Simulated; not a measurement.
# Pb4Au4Ho4Ag, PBE: a self-consistent calculation at fixed positions

Program: an electronic-structure code (development build), plane waves with its own PAW datasets. The cell is a crystal's, with a point defect. It was generated, and needn't be a real material.

## Input

Lengths are in Å, energies in eV and positions fractional. Keys for the starting density, mixing and convergence are left out.

```yaml
crystal:
  lattice:
    - [-3.394584, 3.674341, 7.020108]
    - [3.647057, -3.489888, 7.054118]
    - [3.266138, 3.327432, 0.109231]
  atoms:
    - { symbol: Pb, position: [0.997958, 0.015856, 0.999803] }
    - { symbol: Pb, position: [0.994068, 0.474233, 0.555765] }
    - { symbol: Pb, position: [0.478526, 0.013861, 0.497812] }
    - { symbol: Pb, position: [0.530013, 0.459922, 0.016963] }
    - { symbol: Au, position: [0.12722, 0.11955, 0.472671] }
    - { symbol: Au, position: [0.126057, 0.61916, 0.053873] }
    - { symbol: Au, position: [0.653298, 0.126496, 0.976473] }
    - { symbol: Au, position: [0.591256, 0.622118, 0.481887] }
    - { symbol: Ho, position: [0.223434, 0.269725, 0.986726] }
    - { symbol: Ho, position: [0.271499, 0.728419, 0.467552] }
    - { symbol: Ho, position: [0.721632, 0.254684, 0.482093] }
    - { symbol: Ho, position: [0.752531, 0.690114, 0.053932] }
    - { symbol: Ag, position: [0.874118, 0.882667, 0.499299] }
kpoints:
  mp_grid: { grid: [3, 3, 4], shift: [0.0, 0.0, 0.5] }
magnetization:
  spin_polarized: false
scf:
  occupations: { method: fermi_dirac }
  lower_state_search: "off"
hamiltonian:
  pseudopotentials: { kind: paw }
  xc: pbe
basis:
  ecutwfc: 420
```

## Result

- Free energy: -153086.0814 eV per cell, -11775.8524 eV per atom (its zero depends on the PAW datasets)
- Energy extrapolated to zero smearing: -153084.6331 eV per cell
- Valence electrons: 235
- k-points at the start of the run: 18
- Spin: not polarised

Electrons near each atom are the smooth valence density's integral over a sphere (radii in Å: Pb 1.40, Au 1.40, Ho 1.40, Ag 1.40). The spheres may overlap, only waves up to 11 Å⁻¹ are summed, and the values aren't ionic charges.

| Atom | Electrons |
|---|---|
| Pb 1 | 12.13 |
| Pb 2 | 12.14 |
| Pb 3 | 12.04 |
| Pb 4 | 12.22 |
| Au 5 | 17.97 |
| Au 6 | 17.92 |
| Au 7 | 17.99 |
| Au 8 | 18.09 |
| Ho 9 | 18.98 |
| Ho 10 | 19.03 |
| Ho 11 | 19.10 |
| Ho 12 | 19.03 |
| Ag 13 | 18.05 |

Long-wave Fourier components of the smooth valence density, as its integral over the cell times exp(-iG·r), in electrons:

| h k l | d, Å | Re | Im |
|---|---|---|---|
| 0 1 0 | 8.202 | 0.51 | 2.68 |
| 1 0 0 | 8.145 | 10.2 | 13.0 |
| 1 1 0 | 7.031 | 8.94 | 9.66 |
| 1 -1 0 | 5.022 | 14.3 | 1.45 |
| 0 0 1 | 4.658 | -16.6 | -14.6 |
| 1 2 0 | 4.260 | 2.23 | 13.7 |
| 2 1 0 | 4.236 | -24.3 | 19.2 |
| 1 0 1 | 4.117 | 0.86 | -3.74 |
| 0 2 0 | 4.101 | -18.4 | -49.3 |
| 2 0 0 | 4.072 | -23.9 | -46.9 |
| 0 1 1 | 4.071 | -4.21 | -9.53 |
| 0 1 -1 | 4.030 | -28.7 | -17.9 |
| 1 0 -1 | 3.974 | 2.28 | -4.53 |
| 1 1 1 | 3.967 | -27.8 | 28.7 |

This state isn't known to be the ground state.
